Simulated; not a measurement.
# H2Lu, PBE: a self-consistent calculation at fixed positions

Program: an electronic-structure code (development build), plane waves with its own PAW datasets. The cell is a known structure type with other elements put in, then strained and with its atoms displaced. It was generated, and needn't be a real material.

## Input

Lengths are in Å, energies in eV and positions fractional. Keys for the starting density, mixing and convergence are left out.

```yaml
crystal:
  lattice:
    - [0.000193, 2.648203, 2.648171]
    - [2.648315, -8.9e-05, 2.648453]
    - [2.648275, 2.648445, -4.9e-05]
  atoms:
    - { symbol: H, position: [0.247799, 0.267993, 0.225962] }
    - { symbol: H, position: [0.785237, 0.728959, 0.749613] }
    - { symbol: Lu, position: [0.977032, 0.986968, 0.044814] }
kpoints:
  mp_grid: { grid: [6, 6, 6], shift: [0.0, 0.0, 0.0] }
magnetization:
  spin_polarized: false
scf:
  occupations: { method: fermi_dirac }
  lower_state_search: "off"
hamiltonian:
  pseudopotentials: { kind: paw }
  xc: pbe
basis:
  ecutwfc: 420
```

## Result

- Free energy: -14765.8560 eV per cell, -4921.9520 eV per atom (its zero depends on the PAW datasets)
- Energy extrapolated to zero smearing: -14765.8458 eV per cell
- Valence electrons: 27
- k-points at the start of the run: 112
- Spin: not polarised

Electrons near each atom are the smooth valence density's integral over a sphere (radii in Å: H 0.66, Lu 1.40). The spheres may overlap, only waves up to 11 Å⁻¹ are summed, and the values aren't ionic charges.

| Atom | Electrons |
|---|---|
| H 1 | 0.67 |
| H 2 | 0.67 |
| Lu 3 | 22.81 |

Long-wave Fourier components of the smooth valence density, as its integral over the cell times exp(-iG·r), in electrons:

| h k l | d, Å | Re | Im |
|---|---|---|---|
| 0 1 0 | 3.058 | 17.0 | 1.41 |
| 0 0 1 | 3.058 | 16.7 | -4.80 |
| 1 1 1 | 3.058 | 17.2 | -0.96 |
| 1 0 0 | 3.058 | 17.3 | 2.47 |
| 1 0 1 | 2.648 | 14.5 | -2.15 |
| 1 1 0 | 2.648 | 14.2 | 3.71 |
| 0 1 1 | 2.648 | 14.3 | -3.29 |
| 0 1 -1 | 1.873 | 11.8 | 4.10 |
| 1 2 1 | 1.873 | 12.6 | 0.30 |
| 1 1 2 | 1.873 | 11.9 | -3.82 |
| 1 -1 0 | 1.873 | 12.5 | 0.64 |
| 2 1 1 | 1.873 | 12.5 | 0.94 |
| 1 0 -1 | 1.873 | 11.5 | 4.69 |
| 1 2 0 | 1.597 | 9.11 | 2.86 |

This state isn't known to be the ground state.
